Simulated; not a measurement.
# I6C2H2, a composed functional: a self-consistent calculation at fixed positions

Program: an electronic-structure code (development build), plane waves with its own PAW datasets. The cell is a known structure type with other elements put in, at an estimated volume, with no exact symmetry. It was generated, and needn't be a real material.

## Input

Lengths are in Å, energies in eV and positions fractional. Keys for the starting density, mixing and convergence are left out.

```yaml
crystal:
  lattice:
    - [3.44079215, 5.87000482, -0.06059069]
    - [-3.59203015, 5.95732198, -0.05996077]
    - [-0.00069412, -0.0767339, 7.73643504]
  atoms:
    - { symbol: I, position: [0.352666, 0.686684, 0.99833] }
    - { symbol: I, position: [0.320875, 0.068429, 0.490033] }
    - { symbol: I, position: [0.94465, 0.361757, 0.020516] }
    - { symbol: I, position: [0.636686, 0.318699, 0.496876] }
    - { symbol: I, position: [0.699192, 0.947296, 0.013461] }
    - { symbol: I, position: [0.054166, 0.648433, 0.506281] }
    - { symbol: C, position: [0.679842, 0.66387, 0.079853] }
    - { symbol: C, position: [0.344789, 0.340888, 0.60127] }
    - { symbol: H, position: [0.687307, 0.637309, 0.258302] }
    - { symbol: H, position: [0.316234, 0.362883, 0.734583] }
kpoints:
  mp_grid: { grid: [3, 3, 3], shift: [0.0, 0.5, 0.5] }
magnetization:
  spin_polarized: false
scf:
  occupations: { method: fermi_dirac }
  lower_state_search: "off"
hamiltonian:
  pseudopotentials: { kind: paw }
  xc: { exchange: r2scan, correlation: pbe }
basis:
  ecutwfc: 500
```

## Result

- Free energy: -45696.8477 eV per cell, -4569.6848 eV per atom (its zero depends on the PAW datasets)
- Energy extrapolated to zero smearing: -45696.8477 eV per cell
- Valence electrons: 112
- k-points at the start of the run: 14
- Spin: not polarised

Electrons near each atom are the smooth valence density's integral over a sphere (radii in Å: I 1.40, C 1.06, H 0.66). The spheres may overlap, only waves up to 11 Å⁻¹ are summed, and the values aren't ionic charges.

| Atom | Electrons |
|---|---|
| I 1 | 15.06 |
| I 2 | 15.12 |
| I 3 | 15.17 |
| I 4 | 15.15 |
| I 5 | 15.12 |
| I 6 | 15.08 |
| C 7 | 3.74 |
| C 8 | 3.97 |
| H 9 | 0.60 |
| H 10 | 0.92 |

Long-wave Fourier components of the smooth valence density, as its integral over the cell times exp(-iG·r), in electrons:

| h k l | d, Å | Re | Im |
|---|---|---|---|
| 0 0 1 | 7.735 | -0.06 | -3.37 |
| 0 1 0 | 6.111 | -7.55 | -0.46 |
| 1 0 0 | 5.977 | -5.70 | 0.40 |
| 1 1 0 | 5.911 | -5.16 | 3.30 |
| 0 1 -1 | 4.819 | -1.55 | 19.3 |
| 0 1 1 | 4.772 | 2.13 | 16.9 |
| 1 0 -1 | 4.754 | -3.22 | 18.2 |
| 1 1 -1 | 4.743 | 7.01 | -19.5 |
| 1 0 1 | 4.706 | 7.97 | 16.7 |
| 1 1 1 | 4.652 | -4.61 | -15.7 |
| 0 0 2 | 3.868 | 72.4 | -9.18 |
| 1 -1 0 | 3.516 | -23.4 | -1.52 |
| 1 2 0 | 3.475 | -29.7 | 3.57 |
| 2 1 0 | 3.401 | -20.4 | -0.25 |

This state isn't known to be the ground state.
